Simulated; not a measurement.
# O8As2Mn2, r2SCAN: a self-consistent calculation at fixed positions

Program: an electronic-structure code (development build), plane waves with its own PAW datasets. The cell is a known structure type with other elements put in, at an estimated volume. It was generated, and needn't be a real material.

## Input

Lengths are in Å, energies in eV and positions fractional. Keys for the starting density, mixing and convergence are left out.

```yaml
crystal:
  lattice:
    - [4.92524889, 0.0, 0.0]
    - [0.0, 5.87133554, 0.0]
    - [-0.10492146, 0.0, 5.09396391]
  atoms:
    - { symbol: O, position: [0.2524, 0.3707, 0.3918] }
    - { symbol: O, position: [0.7476, 0.3707, 0.1082] }
    - { symbol: O, position: [0.7476, 0.6293, 0.6082] }
    - { symbol: O, position: [0.2524, 0.6293, 0.8918] }
    - { symbol: O, position: [0.2132, 0.1026, 0.9394] }
    - { symbol: O, position: [0.7868, 0.1026, 0.5606] }
    - { symbol: O, position: [0.7868, 0.8974, 0.0606] }
    - { symbol: O, position: [0.2132, 0.8974, 0.4394] }
    - { symbol: As, position: [0.0, 0.1853, 0.25] }
    - { symbol: As, position: [0.0, 0.8147, 0.75] }
    - { symbol: Mn, position: [0.5, 0.6866, 0.25] }
    - { symbol: Mn, position: [0.5, 0.3134, 0.75] }
kpoints:
  mp_grid: { grid: [4, 3, 4], shift: [0.5, 0.0, 0.5] }
magnetization:
  spin_polarized: false
scf:
  occupations: { method: cold, width: 0.0109 }
  lower_state_search: "off"
hamiltonian:
  pseudopotentials: { kind: paw }
  xc: r2scan
basis:
  ecutwfc: 500
```

## Result

- Free energy: -22073.1689 eV per cell, -1839.4307 eV per atom (its zero depends on the PAW datasets)
- Energy extrapolated to zero smearing: -22073.1688 eV per cell
- Valence electrons: 108
- k-points at the start of the run: 16
- Spin: not polarised

Electrons near each atom are the smooth valence density's integral over a sphere (radii in Å: O 0.95, As 1.40, Mn 1.40). The spheres may overlap, only waves up to 11 Å⁻¹ are summed, and the values aren't ionic charges.

| Atom | Electrons |
|---|---|
| O 1 | 5.65 |
| O 2 | 5.65 |
| O 3 | 5.65 |
| O 4 | 5.65 |
| O 5 | 5.57 |
| O 6 | 5.57 |
| O 7 | 5.57 |
| O 8 | 5.57 |
| As 9 | 14.93 |
| As 10 | 14.93 |
| Mn 11 | 13.90 |
| Mn 12 | 13.90 |

Long-wave Fourier components of the smooth valence density, as its integral over the cell times exp(-iG·r), in electrons:

| h k l | d, Å | Re | Im |
|---|---|---|---|
| 0 1 0 | 5.871 | 2.47 | 0.00 |
| 1 0 0 | 4.924 | 4.01 | 0.00 |
| 0 1 1 | 3.848 | -3.91 | 0.00 |
| 0 1 -1 | 3.848 | 3.91 | 0.00 |
| 1 1 0 | 3.773 | 21.3 | 0.00 |
| 1 -1 0 | 3.773 | 21.3 | 0.00 |
| 1 1 -1 | 3.055 | 36.4 | 0.00 |
| 1 -1 -1 | 3.055 | -36.4 | 0.00 |
| 1 1 1 | 3.009 | -35.1 | 0.00 |
| 1 -1 1 | 3.009 | 35.1 | 0.00 |
| 0 2 0 | 2.936 | -23.5 | 0.00 |
| 0 0 2 | 2.547 | -21.2 | 0.00 |
| 0 2 1 | 2.543 | -10.4 | 0.00 |
| 0 2 -1 | 2.543 | 10.4 | 0.00 |

This state isn't known to be the ground state.
